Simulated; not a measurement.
# La2GeMgO6, a composed functional: a self-consistent calculation at fixed positions

Program: an electronic-structure code (development build), plane waves with its own PAW datasets. The cell matches entry 7117794 of the Crystallography Open Database, at 0.982 times its volume per atom.

## Input

Lengths are in Å, energies in eV and positions fractional. Keys for the starting density, mixing and convergence are left out.

```yaml
crystal:
  lattice:
    - [2.739432, 1.58161, 4.416058]
    - [-2.739432, 1.58161, 4.416058]
    - [0.0, -3.16322, 4.416058]
  atoms:
    - { symbol: La, position: [0.752, 0.752, 0.752] }
    - { symbol: Ge, position: [0.503, 0.503, 0.503] }
    - { symbol: Mg, position: [0.0, 0.0, 0.0] }
    - { symbol: O, position: [0.69, 0.255, 0.789] }
    - { symbol: O, position: [0.789, 0.69, 0.255] }
    - { symbol: O, position: [0.255, 0.789, 0.69] }
    - { symbol: O, position: [0.208, 0.324, 0.735] }
    - { symbol: O, position: [0.735, 0.208, 0.324] }
    - { symbol: O, position: [0.324, 0.735, 0.208] }
    - { symbol: La, position: [0.248, 0.248, 0.248] }
kpoints:
  mp_grid: { grid: [2, 2, 2], shift: [0, 0, 0] }
magnetization:
  spin_polarized: false
scf:
  occupations: { method: fermi_dirac, width: 0.0144 }
hamiltonian:
  pseudopotentials: { kind: paw }
  xc: { preset: r2scan0, exx: 0.35 }
basis:
  ecutwfc: 500
```

## Result

The hybrid ran on the mesh above. Its free energy and density were then corrected to a 4×4×4 mesh, by adding the change that an r2SCAN run showed between the two meshes.

- Free energy: -22180.9021 eV per cell, -2218.0902 eV per atom (its zero depends on the PAW datasets)
- Valence electrons: 82
- k-points at the start of the run: 4
- Spin: not polarised

Electrons near each atom are the smooth valence density's integral over a sphere (radii in Å: La 1.40, Ge 1.40, Mg 1.40, O 0.95). The spheres may overlap, only waves up to 11 Å⁻¹ are summed, and the values aren't ionic charges.

| Atom | Electrons |
|---|---|
| La 1 | 8.08 |
| Ge 2 | 15.13 |
| Mg 3 | 9.89 |
| O 4 | 5.85 |
| O 5 | 5.85 |
| O 6 | 5.85 |
| O 7 | 5.85 |
| O 8 | 5.85 |
| O 9 | 5.85 |
| La 10 | 8.04 |

Long-wave Fourier components of the smooth valence density, as its integral over the cell times exp(-iG·r), in electrons:

| h k l | d, Å | Re | Im |
|---|---|---|---|
| 0 0 1 | 4.467 | -5.25 | 0.42 |
| 0 1 0 | 4.467 | -5.25 | 0.42 |
| 1 0 0 | 4.467 | -5.25 | 0.42 |
| 1 1 1 | 4.416 | -6.85 | 0.61 |
| 0 1 1 | 3.857 | 16.6 | 0.24 |
| 1 0 1 | 3.857 | 16.6 | 0.24 |
| 1 1 0 | 3.857 | 16.6 | 0.24 |
| 0 1 -1 | 2.739 | 13.2 | 0.75 |
| 1 0 -1 | 2.739 | 13.2 | -0.75 |
| 1 -1 0 | 2.739 | 13.2 | 0.75 |
| 1 1 2 | 2.716 | 15.0 | -0.14 |
| 1 2 1 | 2.716 | 15.0 | -0.14 |
| 2 1 1 | 2.716 | 15.0 | -0.14 |
| 1 1 -1 | 2.335 | -0.83 | -0.47 |

This state isn't known to be the ground state.
